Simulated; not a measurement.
# Ni4Se4B4, r2SCAN: a self-consistent calculation at fixed positions

Program: an electronic-structure code (development build), plane waves with its own PAW datasets. The cell is a known structure type with other elements put in, at an estimated volume. It was generated, and needn't be a real material.

## Input

Lengths are in Å, energies in eV and positions fractional. Keys for the starting density, mixing and convergence are left out.

```yaml
crystal:
  lattice:
    - [6.29753573, 0.0, 0.0]
    - [0.0, 3.59142369, 0.0]
    - [0.0, 0.0, 7.30772845]
  atoms:
    - { symbol: Ni, position: [0.021, 0.25, 0.18] }
    - { symbol: Ni, position: [0.479, 0.75, 0.68] }
    - { symbol: Ni, position: [0.521, 0.25, 0.32] }
    - { symbol: Ni, position: [0.979, 0.75, 0.82] }
    - { symbol: Se, position: [0.142, 0.25, 0.561] }
    - { symbol: Se, position: [0.358, 0.75, 0.061] }
    - { symbol: Se, position: [0.642, 0.25, 0.939] }
    - { symbol: Se, position: [0.858, 0.75, 0.439] }
    - { symbol: B, position: [0.765, 0.25, 0.623] }
    - { symbol: B, position: [0.735, 0.75, 0.123] }
    - { symbol: B, position: [0.265, 0.25, 0.877] }
    - { symbol: B, position: [0.235, 0.75, 0.377] }
kpoints:
  mp_grid: { grid: [3, 5, 3], shift: [0.5, 0.0, 0.5] }
magnetization:
  spin_polarized: false
scf:
  occupations: { method: fermi_dirac }
  lower_state_search: "off"
hamiltonian:
  pseudopotentials: { kind: paw }
  xc: r2scan
basis:
  ecutwfc: 500
```

## Result

- Free energy: -45903.7114 eV per cell, -3825.3093 eV per atom (its zero depends on the PAW datasets)
- Energy extrapolated to zero smearing: -45903.5850 eV per cell
- Valence electrons: 148
- k-points at the start of the run: 12
- Spin: not polarised

Electrons near each atom are the smooth valence density's integral over a sphere (radii in Å: Ni 1.38, Se 1.40, B 1.15). The spheres may overlap, only waves up to 11 Å⁻¹ are summed, and the values aren't ionic charges.

| Atom | Electrons |
|---|---|
| Ni 1 | 17.24 |
| Ni 2 | 17.24 |
| Ni 3 | 17.24 |
| Ni 4 | 17.24 |
| Se 5 | 15.13 |
| Se 6 | 15.13 |
| Se 7 | 15.13 |
| Se 8 | 15.13 |
| B 9 | 2.42 |
| B 10 | 2.42 |
| B 11 | 2.42 |
| B 12 | 2.42 |

Long-wave Fourier components of the smooth valence density, as its integral over the cell times exp(-iG·r), in electrons:

| h k l | d, Å | Re | Im |
|---|---|---|---|
| 1 0 1 | 4.771 | -4.81 | 0.00 |
| 1 0 -1 | 4.771 | -4.81 | 0.00 |
| 0 0 2 | 3.654 | -2.81 | 0.00 |
| 0 1 1 | 3.223 | -30.0 | 0.00 |
| 0 1 -1 | 3.223 | 30.0 | 0.00 |
| 1 0 2 | 3.160 | -24.2 | 0.00 |
| 1 0 -2 | 3.160 | 24.2 | 0.00 |
| 2 0 0 | 3.149 | 38.9 | 0.00 |
| 2 0 1 | 2.892 | 2.27 | 0.00 |
| 2 0 -1 | 2.892 | -2.27 | 0.00 |
| 1 1 1 | 2.869 | 24.0 | 0.00 |
| 1 1 -1 | 2.869 | 24.0 | 0.00 |
| 1 -1 1 | 2.869 | -24.0 | 0.00 |
| 1 -1 -1 | 2.869 | -24.0 | 0.00 |

This state isn't known to be the ground state.
